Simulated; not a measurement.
# O6SrNb2Li2, r2SCAN: a self-consistent calculation at fixed positions

Program: an electronic-structure code (development build), plane waves with its own PAW datasets. The cell is a crystal's, with a point defect. It was generated, and needn't be a real material.

## Input

Lengths are in Å, energies in eV and positions fractional. Keys for the starting density, mixing and convergence are left out.

```yaml
crystal:
  lattice:
    - [-2.81205, 2.799767, -0.049794]
    - [2.872309, -0.099933, 9.056001]
    - [2.79593, 2.783669, -0.007356]
  atoms:
    - { symbol: O, position: [0.331132, 0.56957, 0.685194] }
    - { symbol: O, position: [0.683121, 0.418126, 0.30154] }
    - { symbol: Sr, position: [0.988831, 0.005704, 0.008965] }
    - { symbol: O, position: [0.489773, 0.99517, 0.497341] }
    - { symbol: Nb, position: [0.40554, 0.762724, 0.664642] }
    - { symbol: Nb, position: [0.647734, 0.225322, 0.380895] }
    - { symbol: Li, position: [0.248751, 0.504132, 0.250292] }
    - { symbol: Li, position: [0.751641, 0.499316, 0.739125] }
    - { symbol: O, position: [0.385262, 0.77982, 0.099351] }
    - { symbol: O, position: [0.890672, 0.793539, 0.585152] }
    - { symbol: O, position: [0.612607, 0.22305, 0.881686] }
kpoints:
  mp_grid: { grid: [5, 2, 5], shift: [0.5, 0.0, 0.0] }
magnetization:
  spin_polarized: false
scf:
  occupations: { method: fermi_dirac }
  lower_state_search: "off"
hamiltonian:
  pseudopotentials: { kind: paw }
  xc: r2scan
basis:
  ecutwfc: 500
```

## Result

- Free energy: -16516.8874 eV per cell, -1501.5352 eV per atom (its zero depends on the PAW datasets)
- Energy extrapolated to zero smearing: -16516.8708 eV per cell
- Valence electrons: 78
- k-points at the start of the run: 26
- Spin: not polarised

Electrons near each atom are the smooth valence density's integral over a sphere (radii in Å: O 0.95, Sr 1.40, Nb 1.40, Li 1.40). The spheres may overlap, only waves up to 11 Å⁻¹ are summed, and the values aren't ionic charges.

| Atom | Electrons |
|---|---|
| O 1 | 5.87 |
| O 2 | 5.85 |
| Sr 3 | 8.04 |
| O 4 | 5.76 |
| Nb 5 | 12.68 |
| Nb 6 | 12.10 |
| Li 7 | 3.15 |
| Li 8 | 3.17 |
| O 9 | 5.88 |
| O 10 | 5.81 |
| O 11 | 5.79 |

Long-wave Fourier components of the smooth valence density, as its integral over the cell times exp(-iG·r), in electrons:

| h k l | d, Å | Re | Im |
|---|---|---|---|
| 0 1 0 | 9.033 | 5.31 | 5.13 |
| 0 2 0 | 4.516 | -9.88 | 1.84 |
| 1 -1 0 | 3.895 | -15.6 | 0.05 |
| 0 0 1 | 3.857 | -9.98 | 3.90 |
| 1 0 0 | 3.855 | -19.4 | 5.46 |
| 0 1 1 | 3.851 | -10.1 | -2.45 |
| 1 -2 0 | 3.352 | 15.8 | -6.19 |
| 0 1 -1 | 3.306 | 14.4 | -2.31 |
| 0 2 1 | 3.294 | 8.96 | -5.08 |
| 1 1 0 | 3.275 | 19.6 | 2.86 |
| 0 3 0 | 3.011 | -8.44 | -3.45 |
| 1 -1 -1 | 2.804 | 12.1 | -0.17 |
| 1 0 1 | 2.791 | 12.2 | -4.73 |
| 1 -3 0 | 2.705 | 6.54 | -0.48 |

This state isn't known to be the ground state.
